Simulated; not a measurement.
# SnHgK2Se4, PBE: a self-consistent calculation at fixed positions

Program: an electronic-structure code (development build), plane waves with its own PAW datasets. The cell matches entry 1535475 of the Crystallography Open Database, at 0.976 times its volume per atom.

## Input

Lengths are in Å, energies in eV and positions fractional. Keys for the starting density, mixing and convergence are left out.

```yaml
crystal:
  lattice:
    - [-4.001009, 4.001009, 3.446389]
    - [4.001009, -4.001009, 3.446389]
    - [4.001009, 4.001009, -3.446389]
  atoms:
    - { symbol: Sn, position: [0.5, 0.5, 0.0] }
    - { symbol: Hg, position: [0.0, 0.0, 0.0] }
    - { symbol: K, position: [0.5, 0.0, 0.5] }
    - { symbol: K, position: [0.0, 0.5, 0.5] }
    - { symbol: Se, position: [0.5641, 0.5641, 0.6556] }
    - { symbol: Se, position: [0.4359, 0.0915, 0.0] }
    - { symbol: Se, position: [0.9085, 0.9085, 0.3444] }
    - { symbol: Se, position: [0.0915, 0.4359, 0.0] }
kpoints:
  mp_grid: { grid: [4, 4, 3], shift: [0.0, 0.0, 0.0] }
magnetization:
  spin_polarized: false
scf:
  occupations: { method: methfessel_paxton, width: 0.0992 }
  lower_state_search: "off"
hamiltonian:
  pseudopotentials: { kind: paw }
  xc: pbe
basis:
  ecutwfc: 420
```

## Result

- Free energy: -44795.1528 eV per cell, -5599.3941 eV per atom (its zero depends on the PAW datasets)
- Energy extrapolated to zero smearing: -44795.1528 eV per cell
- Valence electrons: 116
- k-points at the start of the run: 17
- Spin: not polarised

Electrons near each atom are the smooth valence density's integral over a sphere (radii in Å: Sn 1.40, Hg 1.40, K 1.40, Se 1.40). The spheres may overlap, only waves up to 11 Å⁻¹ are summed, and the values aren't ionic charges.

| Atom | Electrons |
|---|---|
| Sn 1 | 12.33 |
| Hg 2 | 18.60 |
| K 3 | 7.82 |
| K 4 | 7.82 |
| Se 5 | 15.03 |
| Se 6 | 15.03 |
| Se 7 | 15.03 |
| Se 8 | 15.03 |

Long-wave Fourier components of the smooth valence density, as its integral over the cell times exp(-iG·r), in electrons:

| h k l | d, Å | Re | Im |
|---|---|---|---|
| 0 0 1 | 5.658 | 26.7 | 0.00 |
| 1 -1 0 | 5.658 | 26.7 | 0.00 |
| 0 1 0 | 5.222 | 3.37 | 0.00 |
| 0 1 -1 | 5.222 | 3.37 | 0.00 |
| 1 0 0 | 5.222 | 3.37 | 0.00 |
| 1 0 -1 | 5.222 | 3.37 | 0.00 |
| 1 -1 1 | 4.001 | 8.99 | 0.00 |
| 1 -1 -1 | 4.001 | 8.99 | 0.00 |
| 1 1 -1 | 3.446 | -12.8 | 0.00 |
| 1 -2 0 | 3.176 | 5.62 | -33.0 |
| 0 1 1 | 3.176 | 5.62 | -33.0 |
| 0 1 -2 | 3.176 | 5.62 | -33.0 |
| 1 0 1 | 3.176 | 5.62 | -33.0 |
| 1 0 -2 | 3.176 | 5.62 | -33.0 |

This state isn't known to be the ground state.
